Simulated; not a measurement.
# PbPt3, r2SCAN: a self-consistent calculation at fixed positions

Program: an electronic-structure code (development build), plane waves with its own PAW datasets. The cell matches entry 1538799 of the Crystallography Open Database, at 0.966 times its volume per atom.

## Input

Lengths are in Å, energies in eV and positions fractional. Keys for the starting density, mixing and convergence are left out.

```yaml
crystal:
  lattice:
    - [3.99794205, 0.0, 0.0]
    - [0.0, 3.99794205, 0.0]
    - [0.0, 0.0, 3.99794205]
  atoms:
    - { symbol: Pb, position: [0.0, 0.0, 0.0] }
    - { symbol: Pt, position: [0.0, 0.5, 0.5] }
    - { symbol: Pt, position: [0.5, 0.0, 0.5] }
    - { symbol: Pt, position: [0.5, 0.5, 0.0] }
kpoints:
  mp_grid: { grid: [5, 5, 5], shift: [0.0, 0.0, 0.0] }
magnetization:
  spin_polarized: false
scf:
  occupations: { method: methfessel_paxton, width: 0.1303 }
  lower_state_search: "off"
hamiltonian:
  pseudopotentials: { kind: paw }
  xc: r2scan
basis:
  ecutwfc: 500
```

## Result

- Free energy: -49531.4764 eV per cell, -12382.8691 eV per atom (its zero depends on the PAW datasets)
- Energy extrapolated to zero smearing: -49531.4765 eV per cell
- Valence electrons: 68
- k-points at the start of the run: 10
- Spin: not polarised

Electrons near each atom are the smooth valence density's integral over a sphere (radii in Å: Pb 1.40, Pt 1.40). The spheres may overlap, only waves up to 11 Å⁻¹ are summed, and the values aren't ionic charges.

| Atom | Electrons |
|---|---|
| Pb 1 | 12.28 |
| Pt 2 | 17.16 |
| Pt 3 | 17.16 |
| Pt 4 | 17.16 |

Long-wave Fourier components of the smooth valence density, as its integral over the cell times exp(-iG·r), in electrons:

| h k l | d, Å | Re | Im |
|---|---|---|---|
| 0 0 1 | 3.998 | -3.92 | 0.00 |
| 0 1 0 | 3.998 | -3.92 | 0.00 |
| 1 0 0 | 3.998 | -3.92 | 0.00 |
| 0 1 1 | 2.827 | -3.28 | 0.00 |
| 0 1 -1 | 2.827 | -3.28 | 0.00 |
| 1 0 1 | 2.827 | -3.28 | 0.00 |
| 1 0 -1 | 2.827 | -3.28 | 0.00 |
| 1 1 0 | 2.827 | -3.28 | 0.00 |
| 1 -1 0 | 2.827 | -3.28 | 0.00 |
| 1 1 1 | 2.308 | 29.5 | 0.00 |
| 1 1 -1 | 2.308 | 29.5 | 0.00 |
| 1 -1 1 | 2.308 | 29.5 | 0.00 |
| 1 -1 -1 | 2.308 | 29.5 | 0.00 |
| 0 0 2 | 1.999 | 23.4 | 0.00 |

This state isn't known to be the ground state.
